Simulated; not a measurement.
# SBeO4, a composed functional: a self-consistent calculation at fixed positions

Program: an electronic-structure code (development build), plane waves with its own PAW datasets. The cell is a known structure type with other elements put in, at an estimated volume, with no exact symmetry. It was generated, and needn't be a real material.

## Input

Lengths are in Å, energies in eV and positions fractional. Keys for the starting density, mixing and convergence are left out.

```yaml
crystal:
  lattice:
    - [0.11960947, 4.63885183, 0.02725832]
    - [4.51037062, 0.11960947, 0.00055499]
    - [2.31456368, 2.35828534, -3.50340196]
  atoms:
    - { symbol: S, position: [0.015788, 0.98258, 0.976059] }
    - { symbol: Be, position: [0.764683, 0.231807, 0.487789] }
    - { symbol: O, position: [0.330856, 0.945634, 0.796064] }
    - { symbol: O, position: [0.995677, 0.07987, 0.2543] }
    - { symbol: O, position: [0.910245, 0.257401, 0.735413] }
    - { symbol: O, position: [0.753606, 0.638457, 0.246586] }
kpoints:
  mp_grid: { grid: [5, 5, 5], shift: [0.0, 0.5, 0.0] }
magnetization:
  spin_polarized: false
scf:
  occupations: { method: fermi_dirac, width: 0.0528 }
  lower_state_search: "off"
hamiltonian:
  pseudopotentials: { kind: paw }
  xc: { exchange: { rpbe: 0.25, b88: 0.75 }, correlation: pbe }
basis:
  ecutwfc: 420
```

## Result

- Free energy: -3273.7527 eV per cell, -545.6255 eV per atom (its zero depends on the PAW datasets)
- Energy extrapolated to zero smearing: -3273.7527 eV per cell
- Valence electrons: 32
- k-points at the start of the run: 63
- Spin: not polarised

Electrons near each atom are the smooth valence density's integral over a sphere (radii in Å: S 1.32, Be 1.31, O 0.95). The spheres may overlap, only waves up to 11 Å⁻¹ are summed, and the values aren't ionic charges.

| Atom | Electrons |
|---|---|
| S 1 | 10.51 |
| Be 2 | 4.02 |
| O 3 | 6.19 |
| O 4 | 5.96 |
| O 5 | 5.98 |
| O 6 | 6.01 |

Long-wave Fourier components of the smooth valence density, as the integral over the cell of the density times exp(-iG·r), in electrons:

| h k l | d, Å | Re | Im |
|---|---|---|---|
| 1 0 0 | 3.891 | 10.3 | 3.95 |
| 1 0 1 | 3.849 | 8.62 | -5.27 |
| 0 1 1 | 3.795 | 8.80 | 5.66 |
| 0 1 0 | 3.794 | 8.80 | -2.28 |
| 0 0 1 | 3.517 | 3.08 | 0.03 |
| 1 1 1 | 3.318 | 4.78 | 0.46 |
| 1 -1 0 | 3.149 | 3.23 | -0.36 |
| 1 1 0 | 2.424 | 3.32 | -11.3 |
| 1 1 2 | 2.404 | 1.21 | 10.7 |
| 1 -1 -1 | 2.356 | 1.99 | 9.07 |
| 1 -1 1 | 2.337 | -0.37 | -11.9 |
| 2 0 1 | 2.317 | -5.24 | 0.15 |
| 0 2 1 | 2.253 | -6.58 | -1.01 |
| 1 0 -1 | 2.102 | -4.38 | 0.85 |

This state isn't known to be the ground state.
